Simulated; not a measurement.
# AgLaO2, PBE: a self-consistent calculation at fixed positions

Program: an electronic-structure code (development build), plane waves with its own PAW datasets. The cell is a known structure type with other elements put in, then strained and with its atoms displaced. It was generated, and needn't be a real material.

## Input

Lengths are in Å, energies in eV and positions fractional. Keys for the starting density, mixing and convergence are left out.

```yaml
crystal:
  lattice:
    - [3.429427, 0.042055, -0.034226]
    - [-1.678293, 2.916725, 0.038921]
    - [-1.764198, 1.003561, 6.495472]
  atoms:
    - { symbol: Ag, position: [0.013431, 0.006246, 0.999727] }
    - { symbol: La, position: [0.506219, 0.503661, 0.500797] }
    - { symbol: O, position: [0.100513, 0.870178, 0.32751] }
    - { symbol: O, position: [0.882953, 0.110086, 0.66821] }
kpoints:
  mp_grid: { grid: [6, 6, 3], shift: [0.5, 0.0, 0.0] }
magnetization:
  spin_polarized: false
scf:
  occupations: { method: fermi_dirac }
  lower_state_search: "off"
hamiltonian:
  pseudopotentials: { kind: paw }
  xc: pbe
basis:
  ecutwfc: 420
```

## Result

- Free energy: -14977.7763 eV per cell, -3744.4441 eV per atom (its zero depends on the PAW datasets)
- Energy extrapolated to zero smearing: -14977.7762 eV per cell
- Valence electrons: 42
- k-points at the start of the run: 54
- Spin: not polarised

Electrons near each atom are the smooth valence density's integral over a sphere (radii in Å: Ag 1.40, La 1.40, O 0.95). The spheres may overlap, only waves up to 11 Å⁻¹ are summed, and the values aren't ionic charges.

| Atom | Electrons |
|---|---|
| Ag 1 | 17.99 |
| La 2 | 8.73 |
| O 3 | 5.76 |
| O 4 | 5.78 |

Long-wave Fourier components of the smooth valence density, as its integral over the cell times exp(-iG·r), in electrons:

| h k l | d, Å | Re | Im |
|---|---|---|---|
| 0 0 1 | 6.470 | 3.09 | -0.01 |
| 0 0 2 | 3.235 | 12.9 | -0.14 |
| 1 0 0 | 2.954 | 15.3 | -0.53 |
| 1 -1 -1 | 2.907 | 15.5 | -0.70 |
| 0 1 0 | 2.897 | 14.8 | 0.01 |
| 1 0 -1 | 2.868 | 17.6 | -1.12 |
| 0 1 1 | 2.822 | 17.9 | -0.39 |
| 1 -1 0 | 2.786 | 16.7 | -0.60 |
| 1 0 1 | 2.537 | 6.57 | -1.52 |
| 1 -1 -2 | 2.535 | 6.74 | -0.29 |
| 0 1 -1 | 2.496 | 6.24 | -0.86 |
| 1 0 -2 | 2.382 | 0.56 | -1.02 |
| 0 1 2 | 2.359 | 0.50 | -0.93 |
| 1 -1 1 | 2.311 | 0.82 | -0.41 |

This state isn't known to be the ground state.
